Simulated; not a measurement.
# N2C4H6, PBE: a self-consistent calculation at fixed positions

Program: an electronic-structure code (development build), plane waves with its own PAW datasets. The system is an isolated atom, molecule or cluster in a periodic box.

## Input

Lengths are in Å, energies in eV and positions fractional. Keys for the starting density, mixing and convergence are left out.

```yaml
crystal:
  lattice:
    - [15.971236, 0.0, 0.0]
    - [0.0, 14.793227, 0.0]
    - [0.0, 0.0, 14.968403]
  atoms:
    - { symbol: "N", position: [0.406290214, 0.539350051, 0.51499935] }
    - { symbol: C, position: [0.48337561, 0.496080862, 0.538737088] }
    - { symbol: C, position: [0.551642191, 0.559853217, 0.562891985] }
    - { symbol: "N", position: [0.613272533, 0.555537319, 0.50066005] }
    - { symbol: C, position: [0.523933587, 0.444244379, 0.459780035] }
    - { symbol: C, position: [0.593645172, 0.477266369, 0.434919429] }
    - { symbol: H, position: [0.363295915, 0.489417301, 0.510360936] }
    - { symbol: H, position: [0.390736433, 0.580657288, 0.571550812] }
    - { symbol: H, position: [0.477262826, 0.445663799, 0.593183042] }
    - { symbol: H, position: [0.551540087, 0.607774243, 0.612364472] }
    - { symbol: H, position: [0.494461151, 0.392225757, 0.423730762] }
    - { symbol: H, position: [0.636704085, 0.459114705, 0.387635528] }
kpoints:
  mp_grid: { grid: [1, 1, 1], shift: [0.0, 0.0, 0.0] }
magnetization:
  spin_polarized: false
scf:
  occupations: { method: fixed }
  lower_state_search: "off"
hamiltonian:
  pseudopotentials: { kind: paw }
  xc: pbe
basis:
  ecutwfc: 420
```

## Result

- Free energy: -1865.0783 eV per cell, -155.4232 eV per atom (its zero depends on the PAW datasets)
- Valence electrons: 32
- k-points at the start of the run: 1
- Spin: not polarised

Electrons near each atom are the smooth valence density's integral over a sphere (radii in Å: N 1.02, C 1.06, H 0.66). The spheres may overlap, only waves up to 11 Å⁻¹ are summed, and the values aren't ionic charges.

| Atom | Electrons |
|---|---|
| N 1 | 5.45 |
| C 2 | 4.83 |
| C 3 | 4.72 |
| N 4 | 5.13 |
| C 5 | 4.78 |
| C 6 | 4.74 |
| H 7 | 0.98 |
| H 8 | 0.87 |
| H 9 | 0.86 |
| H 10 | 0.95 |
| H 11 | 0.92 |
| H 12 | 0.95 |

Long-wave Fourier components of the smooth valence density, as its integral over the cell times exp(-iG·r), in electrons:

| h k l | d, Å | Re | Im |
|---|---|---|---|
| 1 0 0 | 15.971 | -27.5 | 3.76 |
| 0 0 1 | 14.968 | -29.7 | 0.86 |
| 0 1 0 | 14.793 | -29.7 | 2.30 |
| 1 0 1 | 10.922 | 26.9 | -4.27 |
| 1 0 -1 | 10.922 | 24.1 | -2.26 |
| 1 1 0 | 10.853 | 25.2 | -4.99 |
| 1 -1 0 | 10.853 | 25.7 | -1.79 |
| 0 1 1 | 10.522 | 25.7 | -2.96 |
| 0 1 -1 | 10.522 | 29.5 | -1.50 |
| 1 1 1 | 8.786 | -23.1 | 4.94 |
| 1 1 -1 | 8.786 | -23.7 | 4.02 |
| 1 -1 1 | 8.786 | -27.0 | 2.69 |
| 1 -1 -1 | 8.786 | -20.8 | 0.08 |
| 2 0 0 | 7.986 | 16.4 | -5.70 |

This state isn't known to be the ground state.
